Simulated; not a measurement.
# Ti2O4, a composed functional: a self-consistent calculation at fixed positions

Program: an electronic-structure code (development build), plane waves with its own PAW datasets. The cell is strained, with displaced atoms. It was generated, and needn't be a real material.

## Input

Lengths are in Å, energies in eV and positions fractional. Keys for the starting density, mixing and convergence are left out.

```yaml
crystal:
  lattice:
    - [-1.9665676, 1.91144944, 4.93783035]
    - [1.96767701, -1.99290764, 4.97064902]
    - [1.93044539, 1.95678543, -4.97020806]
  atoms:
    - { symbol: Ti, position: [0.97074077, 0.99232401, 0.97610816] }
    - { symbol: Ti, position: [0.72893968, 0.28509712, 0.50210424] }
    - { symbol: O, position: [0.19721085, 0.19712827, 0.02020106] }
    - { symbol: O, position: [0.9009435, 0.41382014, 0.48478903] }
    - { symbol: O, position: [0.56691227, 0.11335527, 0.51204083] }
    - { symbol: O, position: [0.8236364, 0.84869194, 0.03090238] }
kpoints:
  mp_grid: { grid: [5, 5, 7], shift: [0.5, 0.5, 0.0] }
magnetization:
  spin_polarized: false
scf:
  occupations: { method: fermi_dirac, width: 0.0929 }
  lower_state_search: "off"
hamiltonian:
  pseudopotentials: { kind: paw }
  xc: { exchange: r2scan, correlation: pbesol }
total_charge: 2
basis:
  ecutwfc: 500
```

## Result

- Free energy: -7311.0190 eV per cell, -1218.5032 eV per atom (its zero depends on the PAW datasets)
- Energy extrapolated to zero smearing: -7310.9575 eV per cell
- Valence electrons: 46
- k-points at the start of the run: 88
- Spin: not polarised

Electrons near each atom are the smooth valence density's integral over a sphere (radii in Å: Ti 1.40, O 0.95). The spheres may overlap, only waves up to 11 Å⁻¹ are summed, and the values aren't ionic charges.

| Atom | Electrons |
|---|---|
| Ti 1 | 11.46 |
| Ti 2 | 12.98 |
| O 3 | 5.56 |
| O 4 | 5.84 |
| O 5 | 5.65 |
| O 6 | 5.69 |

Long-wave Fourier components of the smooth valence density, as its integral over the cell times exp(-iG·r), in electrons:

| h k l | d, Å | Re | Im |
|---|---|---|---|
| 1 1 -1 | 4.954 | -2.04 | 1.85 |
| 1 0 -1 | 3.627 | 12.9 | -11.4 |
| 0 1 0 | 3.627 | 10.1 | -13.7 |
| 0 1 -1 | 3.623 | 14.2 | 12.1 |
| 1 0 0 | 3.583 | 9.91 | 13.9 |
| 1 -1 0 | 2.771 | 0.41 | -2.36 |
| 0 0 1 | 2.720 | -0.24 | -0.36 |
| 1 2 -2 | 2.532 | -2.49 | 2.11 |
| 2 1 -2 | 2.520 | -0.90 | -1.27 |
| 1 2 -1 | 2.520 | -0.23 | 0.30 |
| 2 1 -1 | 2.491 | -1.88 | 4.07 |
| 2 2 -2 | 2.477 | 6.66 | 0.13 |
| 0 2 -1 | 2.431 | 3.92 | -1.71 |
| 2 0 -1 | 2.406 | 1.92 | 1.95 |

This state isn't known to be the ground state.
